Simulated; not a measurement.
# Zr7Cu4Se16, a composed functional: a self-consistent calculation at fixed positions

Program: an electronic-structure code (development build), plane waves with its own PAW datasets. The cell is a crystal's, with a point defect. It was generated, and needn't be a real material.

## Input

Lengths are in Å, energies in eV and positions fractional. Keys for the starting density, mixing and convergence are left out.

```yaml
crystal:
  lattice:
    - [-5.530313, 10.998463, 5.435365]
    - [5.525215, -0.033993, 5.498253]
    - [5.507144, 5.495608, -0.015922]
  atoms:
    - { symbol: Zr, position: [0.305999, 0.928198, 0.657279] }
    - { symbol: Zr, position: [0.80932, 0.452387, 0.625456] }
    - { symbol: Zr, position: [0.06503, 0.674767, 0.603676] }
    - { symbol: Zr, position: [0.549826, 0.203427, 0.606207] }
    - { symbol: Zr, position: [0.824709, 0.424932, 0.132726] }
    - { symbol: Zr, position: [0.309525, 0.450101, 0.609299] }
    - { symbol: Zr, position: [0.799656, 0.949295, 0.653424] }
    - { symbol: Cu, position: [0.991426, 0.00652, 0.017255] }
    - { symbol: Cu, position: [0.496023, 0.456805, 0.036938] }
    - { symbol: Cu, position: [0.131369, 0.374968, 0.26921] }
    - { symbol: Cu, position: [0.621873, 0.89176, 0.256521] }
    - { symbol: Se, position: [0.190552, 0.563395, 0.377488] }
    - { symbol: Se, position: [0.687206, 0.046009, 0.373349] }
    - { symbol: Se, position: [0.175506, 0.065483, 0.891593] }
    - { symbol: Se, position: [0.69721, 0.557549, 0.873851] }
    - { symbol: Se, position: [0.190896, 0.547813, 0.892187] }
    - { symbol: Se, position: [0.701056, 0.049199, 0.881114] }
    - { symbol: Se, position: [0.434481, 0.806832, 0.874302] }
    - { symbol: Se, position: [0.947461, 0.318443, 0.867952] }
    - { symbol: Se, position: [0.43658, 0.842979, 0.364221] }
    - { symbol: Se, position: [0.943878, 0.340493, 0.365603] }
    - { symbol: Se, position: [0.439629, 0.294133, 0.864277] }
    - { symbol: Se, position: [0.93625, 0.838923, 0.871653] }
    - { symbol: Se, position: [0.187652, 0.071129, 0.376795] }
    - { symbol: Se, position: [0.6829, 0.566931, 0.351383] }
    - { symbol: Se, position: [0.444915, 0.334407, 0.363429] }
    - { symbol: Se, position: [0.935258, 0.830264, 0.406078] }
kpoints:
  mp_grid: { grid: [2, 3, 3], shift: [0.5, 0.5, 0.0] }
magnetization:
  spin_polarized: false
scf:
  occupations: { method: fermi_dirac }
  lower_state_search: "off"
hamiltonian:
  pseudopotentials: { kind: paw }
  xc: { exchange: r2scan, correlation: pbe }
basis:
  ecutwfc: 500
```

## Result

- Free energy: -143556.4405 eV per cell, -5316.9052 eV per atom (its zero depends on the PAW datasets)
- Energy extrapolated to zero smearing: -143556.3381 eV per cell
- Valence electrons: 416
- k-points at the start of the run: 9
- Spin: not polarised

Electrons near each atom are the smooth valence density's integral over a sphere (radii in Å: Zr 1.40, Cu 1.40, Se 1.40). The spheres may overlap, only waves up to 11 Å⁻¹ are summed, and the values aren't ionic charges.

| Atom | Electrons |
|---|---|
| Zr 1 | 9.71 |
| Zr 2 | 9.74 |
| Zr 3 | 9.86 |
| Zr 4 | 9.89 |
| Zr 5 | 9.75 |
| Zr 6 | 9.72 |
| Zr 7 | 9.93 |
| Cu 8 | 18.69 |
| Cu 9 | 18.65 |
| Cu 10 | 18.75 |
| Cu 11 | 18.81 |
| Se 12 | 15.28 |
| Se 13 | 15.32 |
| Se 14 | 15.08 |
| Se 15 | 15.24 |
| Se 16 | 15.16 |
| Se 17 | 15.30 |
| Se 18 | 15.08 |
| Se 19 | 15.28 |
| Se 20 | 15.06 |
| Se 21 | 15.20 |
| Se 22 | 15.11 |
| Se 23 | 15.15 |
| Se 24 | 15.07 |
| Se 25 | 15.15 |
| Se 26 | 15.46 |
| Se 27 | 15.26 |

Long-wave Fourier components of the smooth valence density, as its integral over the cell times exp(-iG·r), in electrons:

| h k l | d, Å | Re | Im |
|---|---|---|---|
| 1 0 0 | 12.680 | 5.83 | 9.02 |
| 0 1 0 | 6.649 | -6.22 | -11.3 |
| 1 0 1 | 6.647 | 7.43 | 12.7 |
| 0 1 1 | 6.643 | -5.78 | 2.33 |
| 1 -1 0 | 6.388 | 16.2 | 18.4 |
| 0 0 1 | 6.361 | 0.37 | -9.38 |
| 2 0 0 | 6.340 | 14.6 | -12.7 |
| 1 1 1 | 6.336 | 20.1 | 10.4 |
| 1 -1 -1 | 5.517 | 1.77 | 8.03 |
| 2 0 1 | 5.506 | -11.8 | -8.49 |
| 1 1 0 | 5.490 | -4.35 | 16.4 |
| 2 -1 0 | 5.075 | 7.45 | 5.43 |
| 1 0 -1 | 5.048 | -0.74 | 2.67 |
| 2 1 1 | 5.025 | 3.66 | -12.2 |

This state isn't known to be the ground state.
